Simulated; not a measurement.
# CaCN2, PBE: a self-consistent calculation at fixed positions

Program: an electronic-structure code (development build), plane waves with its own PAW datasets. The cell is disordered. It was generated, and needn't be a real material.

## Input

Lengths are in Å, energies in eV and positions fractional. Keys for the starting density, mixing and convergence are left out.

```yaml
crystal:
  lattice:
    - [3.572598, 0.717942, 0.110726]
    - [0.060506, 4.813394, -0.241672]
    - [-0.059768, 0.497023, 3.809915]
  atoms:
    - { symbol: Ca, position: [0.873196, 0.444538, 0.316897] }
    - { symbol: C, position: [0.485445, 0.014841, 0.484777] }
    - { symbol: "N", position: [0.273076, 0.852007, 0.089247] }
    - { symbol: "N", position: [0.00775, 0.895733, 0.646822] }
kpoints:
  mp_grid: { grid: [5, 4, 5], shift: [0.5, 0.5, 0.5] }
magnetization:
  spin_polarized: false
scf:
  occupations: { method: fermi_dirac }
  lower_state_search: "off"
hamiltonian:
  pseudopotentials: { kind: paw }
  xc: pbe
basis:
  ecutwfc: 420
```

## Result

- Free energy: -2828.0947 eV per cell, -707.0237 eV per atom (its zero depends on the PAW datasets)
- Energy extrapolated to zero smearing: -2828.0628 eV per cell
- Valence electrons: 24
- k-points at the start of the run: 50
- Spin: not polarised

Electrons near each atom are the smooth valence density's integral over a sphere (radii in Å: Ca 1.40, C 1.06, N 1.02). The spheres may overlap, only waves up to 11 Å⁻¹ are summed, and the values aren't ionic charges.

| Atom | Electrons |
|---|---|
| Ca 1 | 8.34 |
| C 2 | 3.18 |
| N 3 | 4.36 |
| N 4 | 4.37 |

Long-wave Fourier components of the smooth valence density, as the integral over the cell of the density times exp(-iG·r), in electrons:

| h k l | d, Å | Re | Im |
|---|---|---|---|
| 0 1 0 | 4.703 | 2.10 | 3.19 |
| 0 0 1 | 3.829 | -4.57 | -5.46 |
| 1 0 0 | 3.565 | 4.94 | 0.34 |
| 1 1 0 | 3.171 | 0.48 | -5.62 |
| 0 1 1 | 3.081 | -1.88 | 7.98 |
| 0 1 -1 | 2.869 | 2.04 | -3.37 |
| 1 0 1 | 2.642 | 0.07 | -4.12 |
| 1 -1 0 | 2.596 | -6.41 | -5.61 |
| 1 0 -1 | 2.578 | -3.52 | -3.09 |
| 1 1 1 | 2.532 | -3.49 | 1.82 |
| 1 1 -1 | 2.362 | 8.42 | -3.31 |
| 0 2 0 | 2.351 | 4.52 | 6.92 |
| 1 2 0 | 2.179 | 1.86 | 6.61 |
| 1 -1 -1 | 2.171 | 1.15 | -4.82 |

This state isn't known to be the ground state.
